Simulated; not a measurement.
# TlN2Cl2, a composed functional: a self-consistent calculation at fixed positions

Program: an electronic-structure code (development build), plane waves with its own PAW datasets. The cell is a known structure type with other elements put in, then strained and with its atoms displaced. It was generated, and needn't be a real material.

## Input

Lengths are in Å, energies in eV and positions fractional. Keys for the starting density, mixing and convergence are left out.

```yaml
crystal:
  lattice:
    - [4.227297, 4.103695, -0.042541]
    - [4.023023, -3.899421, -0.060236]
    - [0.051388, -0.008847, -4.126541]
  atoms:
    - { symbol: Tl, position: [0.987702, 0.981635, 0.007288] }
    - { symbol: "N", position: [0.247781, 0.74608, 0.967361] }
    - { symbol: "N", position: [0.772441, 0.228229, 0.995738] }
    - { symbol: Cl, position: [0.258856, 0.270238, 0.51368] }
    - { symbol: Cl, position: [0.763786, 0.698072, 0.487366] }
kpoints:
  mp_grid: { grid: [3, 3, 4], shift: [0.5, 0.0, 0.0] }
magnetization:
  spin_polarized: false
scf:
  occupations: { method: fermi_dirac }
  lower_state_search: "off"
hamiltonian:
  pseudopotentials: { kind: paw }
  xc: { exchange: rpw86, correlation: lda }
basis:
  ecutwfc: 420
```

## Result

- Free energy: -14629.4104 eV per cell, -2925.8821 eV per atom (its zero depends on the PAW datasets)
- Energy extrapolated to zero smearing: -14629.2370 eV per cell
- Valence electrons: 37
- k-points at the start of the run: 19
- Spin: not polarised

Electrons near each atom are the smooth valence density's integral over a sphere (radii in Å: Tl 1.40, N 1.02, Cl 1.28). The spheres may overlap, only waves up to 11 Å⁻¹ are summed, and the values aren't ionic charges.

| Atom | Electrons |
|---|---|
| Tl 1 | 11.73 |
| N 2 | 4.31 |
| N 3 | 4.47 |
| Cl 4 | 5.99 |
| Cl 5 | 6.02 |

Long-wave Fourier components of the smooth valence density, as its integral over the cell times exp(-iG·r), in electrons:

| h k l | d, Å | Re | Im |
|---|---|---|---|
| 1 0 0 | 5.888 | 11.3 | 0.78 |
| 0 1 0 | 5.599 | 8.07 | 0.95 |
| 0 0 1 | 4.125 | 7.05 | 0.55 |
| 1 1 0 | 4.120 | 7.14 | 1.55 |
| 1 -1 0 | 3.998 | 10.1 | -0.79 |
| 1 0 1 | 3.401 | 9.34 | 0.27 |
| 1 0 -1 | 3.357 | 6.59 | 1.04 |
| 0 1 1 | 3.355 | 9.70 | 0.67 |
| 0 1 -1 | 3.289 | 9.41 | 1.22 |
| 1 1 1 | 2.953 | 19.6 | 1.99 |
| 2 0 0 | 2.944 | -6.21 | 2.79 |
| 1 1 -1 | 2.879 | 19.2 | 1.12 |
| 1 -1 -1 | 2.879 | -5.51 | 2.67 |
| 1 -1 1 | 2.863 | -5.83 | 0.71 |

This state isn't known to be the ground state.
